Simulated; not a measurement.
# O10V4Na2, BLYP: a self-consistent calculation at fixed positions

Program: an electronic-structure code (development build), plane waves with its own PAW datasets. The cell is strained, with displaced atoms. It was generated, and needn't be a real material.

## Input

Lengths are in Å, energies in eV and positions fractional. Keys for the starting density, mixing and convergence are left out.

```yaml
crystal:
  lattice:
    - [11.23483746, -0.03705513, -0.00380439]
    - [-0.01182241, 3.57684609, -0.00994714]
    - [-0.00161245, -0.01321418, 4.76144478]
  atoms:
    - { symbol: O, position: [0.00216799, 0.00356489, 0.99698169] }
    - { symbol: O, position: [0.49776419, 0.49916641, 0.01933212] }
    - { symbol: O, position: [0.32674379, 0.99327074, 0.96744727] }
    - { symbol: O, position: [0.82632274, 0.4907433, 0.0354273] }
    - { symbol: O, position: [0.14105322, 0.99625249, 0.46774373] }
    - { symbol: O, position: [0.64079918, 0.48484686, 0.54082345] }
    - { symbol: V, position: [0.85916077, 0.0141201, 0.09530932] }
    - { symbol: V, position: [0.35903716, 0.48933315, 0.89447588] }
    - { symbol: Na, position: [0.52451046, 0.99547561, 0.36343741] }
    - { symbol: Na, position: [0.01245491, 0.50786529, 0.63548477] }
    - { symbol: V, position: [0.16234743, 0.00893895, 0.1123013] }
    - { symbol: V, position: [0.66185068, 0.50118328, 0.88029849] }
    - { symbol: O, position: [0.87739149, 0.0091895, 0.40704383] }
    - { symbol: O, position: [0.37994106, 0.51352404, 0.5920067] }
    - { symbol: O, position: [0.6854808, 0.97357206, 0.02753847] }
    - { symbol: O, position: [0.1832343, 0.48608751, 0.96229721] }
kpoints:
  mp_grid: { grid: [2, 5, 4], shift: [0.0, 0.0, 0.5] }
magnetization:
  spin_polarized: false
scf:
  occupations: { method: gaussian, width: 0.1443 }
  lower_state_search: "off"
hamiltonian:
  pseudopotentials: { kind: paw }
  xc: blyp
basis:
  ecutwfc: 420
```

## Result

- Free energy: -20360.0952 eV per cell, -1272.5060 eV per atom (its zero depends on the PAW datasets)
- Energy extrapolated to zero smearing: -20360.0683 eV per cell
- Valence electrons: 130
- k-points at the start of the run: 20
- Spin: not polarised

Electrons near each atom are the smooth valence density's integral over a sphere (radii in Å: O 0.95, V 1.40, Na 1.40). The spheres may overlap, only waves up to 11 Å⁻¹ are summed, and the values aren't ionic charges.

| Atom | Electrons |
|---|---|
| O 1 | 5.84 |
| O 2 | 5.82 |
| O 3 | 5.84 |
| O 4 | 5.85 |
| O 5 | 5.64 |
| O 6 | 5.72 |
| V 7 | 15.48 |
| V 8 | 15.59 |
| Na 9 | 8.35 |
| Na 10 | 8.32 |
| V 11 | 13.58 |
| V 12 | 13.78 |
| O 13 | 5.91 |
| O 14 | 5.98 |
| O 15 | 5.78 |
| O 16 | 5.76 |

Long-wave Fourier components of the smooth valence density, as the integral over the cell of the density times exp(-iG·r), in electrons:

| h k l | d, Å | Re | Im |
|---|---|---|---|
| 1 0 0 | 11.235 | 0.05 | 0.55 |
| 2 0 0 | 5.617 | -3.28 | -0.73 |
| 0 0 1 | 4.761 | 34.6 | 0.79 |
| 1 0 -1 | 4.385 | -4.90 | 8.03 |
| 1 0 1 | 4.383 | 5.60 | -8.80 |
| 3 0 0 | 3.745 | 0.31 | 0.84 |
| 2 0 -1 | 3.633 | -18.5 | 7.22 |
| 2 0 1 | 3.631 | -19.1 | 5.87 |
| 0 1 0 | 3.577 | -0.04 | -1.37 |
| 1 -1 0 | 3.415 | 21.2 | 0.82 |
| 1 1 0 | 3.402 | 20.9 | -1.61 |
| 2 -1 0 | 3.026 | -1.36 | -1.75 |
| 2 1 0 | 3.008 | 0.43 | -0.38 |
| 3 0 -1 | 2.945 | -9.43 | -35.6 |

This state isn't known to be the ground state.
